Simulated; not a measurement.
# In6Ni4, a composed functional: a self-consistent calculation at fixed positions

Program: an electronic-structure code (development build), plane waves with its own PAW datasets. The cell is a slab in vacuum. It was generated, and needn't be a real material.

## Input

Lengths are in Å, energies in eV and positions fractional. Keys for the starting density, mixing and convergence are left out.

```yaml
crystal:
  lattice:
    - [4.449703, 0.0, 0.0]
    - [0.116549, 5.290546, 0.0]
    - [0.0, 0.0, 18.534641]
  atoms:
    - { symbol: In, position: [0.70306, 0.9849, 0.105161] }
    - { symbol: In, position: [0.242236, 0.985882, 0.296069] }
    - { symbol: In, position: [0.221448, 0.559108, 0.17266] }
    - { symbol: In, position: [0.698231, 0.671509, 0.354426] }
    - { symbol: In, position: [0.238824, 0.309781, 0.031103] }
    - { symbol: In, position: [0.717033, 0.35269, 0.231234] }
    - { symbol: Ni, position: [0.215215, 0.12389, 0.173915] }
    - { symbol: Ni, position: [0.712496, 0.101937, 0.354248] }
    - { symbol: Ni, position: [0.244805, 0.834241, 0.024625] }
    - { symbol: Ni, position: [0.72139, 0.869986, 0.240733] }
kpoints:
  mp_grid: { grid: [4, 4, 1], shift: [0.5, 0.0, 0.0] }
magnetization:
  spin_polarized: false
scf:
  occupations: { method: fermi_dirac }
  lower_state_search: "off"
hamiltonian:
  pseudopotentials: { kind: paw }
  xc:
    exchange: { pbe: { weight: 1.0, kappa: 0.81, mu: 0.2296 } }
    correlation: { pbe: { weight: 1.0, beta: 0.0705 } }
basis:
  ecutwfc: 420
```

## Result

- Free energy: -56996.0628 eV per cell, -5699.6063 eV per atom (its zero depends on the PAW datasets)
- Energy extrapolated to zero smearing: -56995.9716 eV per cell
- Valence electrons: 150
- k-points at the start of the run: 8
- Spin: not polarised

Electrons near each atom are the smooth valence density's integral over a sphere (radii in Å: In 1.40, Ni 1.38). The spheres may overlap, only waves up to 11 Å⁻¹ are summed, and the values aren't ionic charges.

| Atom | Electrons |
|---|---|
| In 1 | 11.55 |
| In 2 | 11.80 |
| In 3 | 11.68 |
| In 4 | 11.69 |
| In 5 | 11.46 |
| In 6 | 11.74 |
| Ni 7 | 17.91 |
| Ni 8 | 17.72 |
| Ni 9 | 17.28 |
| Ni 10 | 17.98 |

Long-wave Fourier components of the smooth valence density, as the integral over the cell of the density times exp(-iG·r), in electrons:

| h k l | d, Å | Re | Im |
|---|---|---|---|
| 0 0 1 | 18.535 | 34.7 | -107 |
| 0 0 2 | 9.267 | -32.9 | -15.6 |
| 0 0 3 | 6.178 | 19.6 | 3.09 |
| 0 1 0 | 5.290 | 40.1 | 1.55 |
| 0 1 1 | 5.087 | 3.45 | -28.4 |
| 0 1 -1 | 5.087 | 7.24 | 31.2 |
| 0 0 4 | 4.634 | 8.22 | -10.7 |
| 0 1 2 | 4.595 | -14.9 | 5.88 |
| 0 1 -2 | 4.595 | -5.07 | 3.75 |
| 1 0 0 | 4.449 | -7.69 | -1.24 |
| 1 0 1 | 4.326 | 19.1 | -32.4 |
| 1 0 -1 | 4.326 | -9.34 | -45.7 |
| 0 1 3 | 4.019 | 10.9 | 10.4 |
| 0 1 -3 | 4.019 | 14.5 | 13.4 |

This state isn't known to be the ground state. Spin polarisation was switched off, and a magnetic state may lie much lower.
